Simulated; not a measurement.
# Ga3H3Si3Ca3, revPBE: a self-consistent calculation at fixed positions

Program: an electronic-structure code (development build), plane waves with its own PAW datasets. The cell is a slab in vacuum. It was generated, and needn't be a real material.

## Input

Lengths are in Å, energies in eV and positions fractional. Keys for the starting density, mixing and convergence are left out.

```yaml
crystal:
  lattice:
    - [4.361251, 0.0, 0.0]
    - [2.243573, -6.128501, 0.0]
    - [0.0, 0.0, 21.403417]
  atoms:
    - { symbol: Ga, position: [0.55611, 0.450532, 0.052629] }
    - { symbol: Ga, position: [0.168789, 0.099904, 0.183999] }
    - { symbol: Ga, position: [0.859462, 0.762654, 0.322172] }
    - { symbol: H, position: [0.478976, 0.647745, 0.093187] }
    - { symbol: H, position: [0.071732, 0.337947, 0.232935] }
    - { symbol: H, position: [0.759867, 0.957119, 0.364967] }
    - { symbol: Si, position: [0.124452, 0.27298, 0.073945] }
    - { symbol: Si, position: [0.79251, 0.915003, 0.214102] }
    - { symbol: Si, position: [0.464277, 0.563867, 0.34372] }
    - { symbol: Ca, position: [0.865732, 0.850843, 0.053609] }
    - { symbol: Ca, position: [0.521195, 0.49727, 0.206245] }
    - { symbol: Ca, position: [0.172078, 0.13617, 0.334012] }
kpoints:
  mp_grid: { grid: [5, 3, 1], shift: [0.5, 0.5, 0.0] }
magnetization:
  spin_polarized: false
scf:
  occupations: { method: fermi_dirac }
  lower_state_search: "off"
hamiltonian:
  pseudopotentials: { kind: paw }
  xc: revpbe
basis:
  ecutwfc: 420
```

## Result

- Free energy: -18783.2245 eV per cell, -1565.2687 eV per atom (its zero depends on the PAW datasets)
- Energy extrapolated to zero smearing: -18783.1320 eV per cell
- Valence electrons: 84
- k-points at the start of the run: 8
- Spin: not polarised

Electrons near each atom are the smooth valence density's integral over a sphere (radii in Å: Ga 1.40, H 0.66, Si 1.40, Ca 1.40). The spheres may overlap, only waves up to 11 Å⁻¹ are summed, and the values aren't ionic charges.

| Atom | Electrons |
|---|---|
| Ga 1 | 12.28 |
| Ga 2 | 12.10 |
| Ga 3 | 12.32 |
| H 4 | 0.73 |
| H 5 | 0.66 |
| H 6 | 0.73 |
| Si 7 | 3.18 |
| Si 8 | 3.22 |
| Si 9 | 3.09 |
| Ca 10 | 8.27 |
| Ca 11 | 8.38 |
| Ca 12 | 8.32 |

Long-wave Fourier components of the smooth valence density, as its integral over the cell times exp(-iG·r), in electrons:

| h k l | d, Å | Re | Im |
|---|---|---|---|
| 0 0 1 | 21.403 | 21.2 | -59.9 |
| 0 0 2 | 10.702 | -14.8 | -11.0 |
| 0 0 3 | 7.135 | 15.8 | -7.06 |
| 0 1 0 | 6.128 | 0.29 | 1.39 |
| 0 1 1 | 5.892 | -6.11 | -8.69 |
| 0 1 -1 | 5.892 | -7.54 | -0.62 |
| 0 0 4 | 5.351 | -1.34 | -21.2 |
| 0 1 2 | 5.318 | -18.0 | 4.97 |
| 0 1 -2 | 5.318 | 0.38 | -4.13 |
| 0 1 3 | 4.649 | -2.67 | 17.4 |
| 0 1 -3 | 4.649 | -3.89 | 7.50 |
| 0 0 5 | 4.281 | 2.89 | -1.46 |
| 1 1 0 | 4.122 | 4.32 | -3.94 |
| 1 0 0 | 4.095 | 2.72 | 3.01 |

This state isn't known to be the ground state.
